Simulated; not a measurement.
# Ni3Al3Tm3, a composed functional: a self-consistent calculation at fixed positions

Program: an electronic-structure code (development build), plane waves with its own PAW datasets. The cell is a known structure type with other elements put in, then strained and with its atoms displaced. It was generated, and needn't be a real material.

## Input

Lengths are in Å, energies in eV and positions fractional. Keys for the starting density, mixing and convergence are left out.

```yaml
crystal:
  lattice:
    - [6.893397, 0.002239, -0.089256]
    - [-3.444759, 6.094133, 0.020945]
    - [-0.051423, -0.015756, 3.953106]
  atoms:
    - { symbol: Ni, position: [0.994063, 0.988441, 0.520382] }
    - { symbol: Al, position: [0.250312, 0.989292, 0.010397] }
    - { symbol: Al, position: [0.7473, 0.762773, 0.993769] }
    - { symbol: Al, position: [0.013295, 0.249447, 0.996933] }
    - { symbol: Ni, position: [0.33346, 0.671733, 0.025824] }
    - { symbol: Ni, position: [0.683226, 0.337824, 0.000312] }
    - { symbol: Tm, position: [0.555835, 0.999492, 0.501613] }
    - { symbol: Tm, position: [0.457128, 0.449584, 0.505534] }
    - { symbol: Tm, position: [0.002904, 0.561439, 0.508841] }
kpoints:
  mp_grid: { grid: [3, 3, 5], shift: [0.0, 0.5, 0.0] }
magnetization:
  spin_polarized: false
scf:
  occupations: { method: fermi_dirac }
  lower_state_search: "off"
hamiltonian:
  pseudopotentials: { kind: paw }
  xc:
    exchange: { pbe: { weight: 1.0, kappa: 0.637, mu: 0.1998 } }
    correlation: lda
basis:
  ecutwfc: 420
```

## Result

- Free energy: -58106.8046 eV per cell, -6456.3116 eV per atom (its zero depends on the PAW datasets)
- Energy extrapolated to zero smearing: -58106.2475 eV per cell
- Valence electrons: 132
- k-points at the start of the run: 23
- Spin: not polarised

Electrons near each atom are the smooth valence density's integral over a sphere (radii in Å: Ni 1.38, Al 1.40, Tm 1.40). The spheres may overlap, only waves up to 11 Å⁻¹ are summed, and the values aren't ionic charges.

| Atom | Electrons |
|---|---|
| Ni 1 | 17.65 |
| Al 2 | 2.16 |
| Al 3 | 2.17 |
| Al 4 | 2.11 |
| Ni 5 | 17.73 |
| Ni 6 | 17.64 |
| Tm 7 | 21.00 |
| Tm 8 | 20.97 |
| Tm 9 | 20.98 |

Long-wave Fourier components of the smooth valence density, as its integral over the cell times exp(-iG·r), in electrons:

| h k l | d, Å | Re | Im |
|---|---|---|---|
| 0 1 0 | 6.095 | -15.8 | 3.27 |
| 1 0 0 | 6.001 | -15.0 | 2.47 |
| 1 -1 0 | 5.998 | -17.3 | -1.22 |
| 0 0 1 | 3.952 | -35.3 | 1.27 |
| 1 1 0 | 3.501 | 25.1 | 19.4 |
| 1 -2 0 | 3.499 | 23.3 | 20.7 |
| 2 -1 0 | 3.446 | 22.9 | -20.9 |
| 1 0 -1 | 3.341 | -9.30 | -4.01 |
| 1 -1 -1 | 3.329 | -16.7 | -0.92 |
| 0 1 -1 | 3.328 | -14.7 | -3.52 |
| 0 1 1 | 3.304 | -11.3 | -0.20 |
| 1 -1 1 | 3.272 | -12.2 | 4.42 |
| 1 0 1 | 3.261 | -13.3 | 2.49 |
| 0 2 0 | 3.048 | 39.5 | 1.43 |

This state isn't known to be the ground state.
